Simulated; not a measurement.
# Li4Be2Si2O8, PBE: a self-consistent calculation at fixed positions

Program: an electronic-structure code (development build), plane waves with its own PAW datasets. The cell matches entry 9013066 of the Crystallography Open Database, at 1.001 times its volume per atom.

## Input

Lengths are in Å, energies in eV and positions fractional. Keys for the starting density, mixing and convergence are left out.

```yaml
crystal:
  lattice:
    - [4.681105, 0.0, 0.0]
    - [0.0, 4.951168, 0.0]
    - [-0.035318, 0.0, 6.131347]
  atoms:
    - { symbol: Li, position: [0.0, 0.162, 0.56] }
    - { symbol: Li, position: [0.5, 0.838, 0.06] }
    - { symbol: Li, position: [0.5, 0.325, 0.735] }
    - { symbol: Li, position: [0.0, 0.675, 0.235] }
    - { symbol: Be, position: [0.52, 0.33, 0.245] }
    - { symbol: Be, position: [0.02, 0.67, 0.745] }
    - { symbol: Si, position: [0.0, 0.17, 0.0] }
    - { symbol: Si, position: [0.5, 0.83, 0.5] }
    - { symbol: O, position: [0.355, 0.16, 0.05] }
    - { symbol: O, position: [0.855, 0.84, 0.55] }
    - { symbol: O, position: [0.42, 0.15, 0.455] }
    - { symbol: O, position: [0.92, 0.85, 0.955] }
    - { symbol: O, position: [0.42, 0.65, 0.235] }
    - { symbol: O, position: [0.92, 0.35, 0.735] }
    - { symbol: O, position: [0.845, 0.345, 0.205] }
    - { symbol: O, position: [0.345, 0.655, 0.705] }
kpoints:
  mp_grid: { grid: [4, 4, 3], shift: [0.5, 0.0, 0.5] }
magnetization:
  spin_polarized: false
scf:
  occupations: { method: fermi_dirac }
  lower_state_search: "off"
hamiltonian:
  pseudopotentials: { kind: paw }
  xc: pbe
basis:
  ecutwfc: 420
```

## Result

- Free energy: -6833.0064 eV per cell, -427.0629 eV per atom (its zero depends on the PAW datasets)
- Energy extrapolated to zero smearing: -6833.0064 eV per cell
- Valence electrons: 72
- k-points at the start of the run: 18
- Spin: not polarised

Electrons near each atom are the smooth valence density's integral over a sphere (radii in Å: Li 1.40, Be 1.31, Si 1.40, O 0.95). The spheres may overlap, only waves up to 11 Å⁻¹ are summed, and the values aren't ionic charges.

| Atom | Electrons |
|---|---|
| Li 1 | 5.66 |
| Li 2 | 5.66 |
| Li 3 | 3.84 |
| Li 4 | 3.84 |
| Be 5 | 4.74 |
| Be 6 | 4.74 |
| Si 7 | 5.90 |
| Si 8 | 5.90 |
| O 9 | 5.88 |
| O 10 | 5.88 |
| O 11 | 5.88 |
| O 12 | 5.88 |
| O 13 | 5.85 |
| O 14 | 5.85 |
| O 15 | 5.89 |
| O 16 | 5.89 |

Long-wave Fourier components of the smooth valence density, as its integral over the cell times exp(-iG·r), in electrons:

| h k l | d, Å | Re | Im |
|---|---|---|---|
| 0 1 0 | 4.951 | 1.09 | 0.00 |
| 0 1 1 | 3.852 | -1.21 | -0.90 |
| 0 1 -1 | 3.852 | 1.21 | -0.90 |
| 1 0 -1 | 3.731 | 3.29 | -7.87 |
| 1 0 1 | 3.710 | 2.20 | 5.69 |
| 1 1 0 | 3.401 | 0.31 | -0.40 |
| 1 -1 0 | 3.401 | -0.31 | 0.40 |
| 0 0 2 | 3.066 | -1.72 | -10.7 |
| 1 1 -1 | 2.980 | 3.69 | -4.54 |
| 1 -1 -1 | 2.980 | 3.69 | -4.54 |
| 1 1 1 | 2.969 | -3.34 | 0.07 |
| 1 -1 1 | 2.969 | -3.34 | 0.07 |
| 0 1 2 | 2.607 | 20.3 | 2.52 |
| 0 1 -2 | 2.607 | 20.3 | -2.52 |

This state isn't known to be the ground state.
